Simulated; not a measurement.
# MgIr, r2SCAN: a self-consistent calculation at fixed positions

Program: an electronic-structure code (development build), plane waves with its own PAW datasets. The cell is a known structure type with other elements put in, at an estimated volume. It was generated, and needn't be a real material.

## Input

Lengths are in Å, energies in eV and positions fractional. Keys for the starting density, mixing and convergence are left out.

```yaml
crystal:
  lattice:
    - [0.0, 2.27870155, 2.27870155]
    - [2.27870155, 0.0, 2.27870155]
    - [2.27870155, 2.27870155, 0.0]
  atoms:
    - { symbol: Mg, position: [0.0, 0.0, 0.0] }
    - { symbol: Ir, position: [0.5, 0.5, 0.5] }
kpoints:
  mp_grid: { grid: [7, 7, 7], shift: [0.0, 0.0, 0.0] }
magnetization:
  spin_polarized: false
scf:
  occupations: { method: cold, width: 0.0774 }
  lower_state_search: "off"
hamiltonian:
  pseudopotentials: { kind: paw }
  xc: r2scan
basis:
  ecutwfc: 500
```

## Result

- Free energy: -13871.7232 eV per cell, -6935.8616 eV per atom (its zero depends on the PAW datasets)
- Energy extrapolated to zero smearing: -13871.7244 eV per cell
- Valence electrons: 27
- k-points at the start of the run: 20
- Spin: not polarised

Electrons near each atom are the smooth valence density's integral over a sphere (radii in Å: Mg 1.40, Ir 1.40). The spheres may overlap, only waves up to 11 Å⁻¹ are summed, and the values aren't ionic charges.

| Atom | Electrons |
|---|---|
| Mg 1 | 11.02 |
| Ir 2 | 16.52 |

Long-wave Fourier components of the smooth valence density, as its integral over the cell times exp(-iG·r), in electrons:

| h k l | d, Å | Re | Im |
|---|---|---|---|
| 0 0 1 | 2.631 | -2.04 | 0.00 |
| 0 1 0 | 2.631 | -2.04 | 0.00 |
| 1 0 0 | 2.631 | -2.04 | 0.00 |
| 1 1 1 | 2.631 | -2.04 | 0.00 |
| 0 1 1 | 2.279 | 13.3 | 0.00 |
| 1 0 1 | 2.279 | 13.3 | 0.00 |
| 1 1 0 | 2.279 | 13.3 | 0.00 |
| 0 1 -1 | 1.611 | 8.43 | 0.00 |
| 1 0 -1 | 1.611 | 8.43 | 0.00 |
| 1 1 2 | 1.611 | 8.43 | 0.00 |
| 1 -1 0 | 1.611 | 8.43 | 0.00 |
| 1 2 1 | 1.611 | 8.43 | 0.00 |
| 2 1 1 | 1.611 | 8.43 | 0.00 |
| 0 1 2 | 1.374 | 1.99 | 0.00 |

This state isn't known to be the ground state.
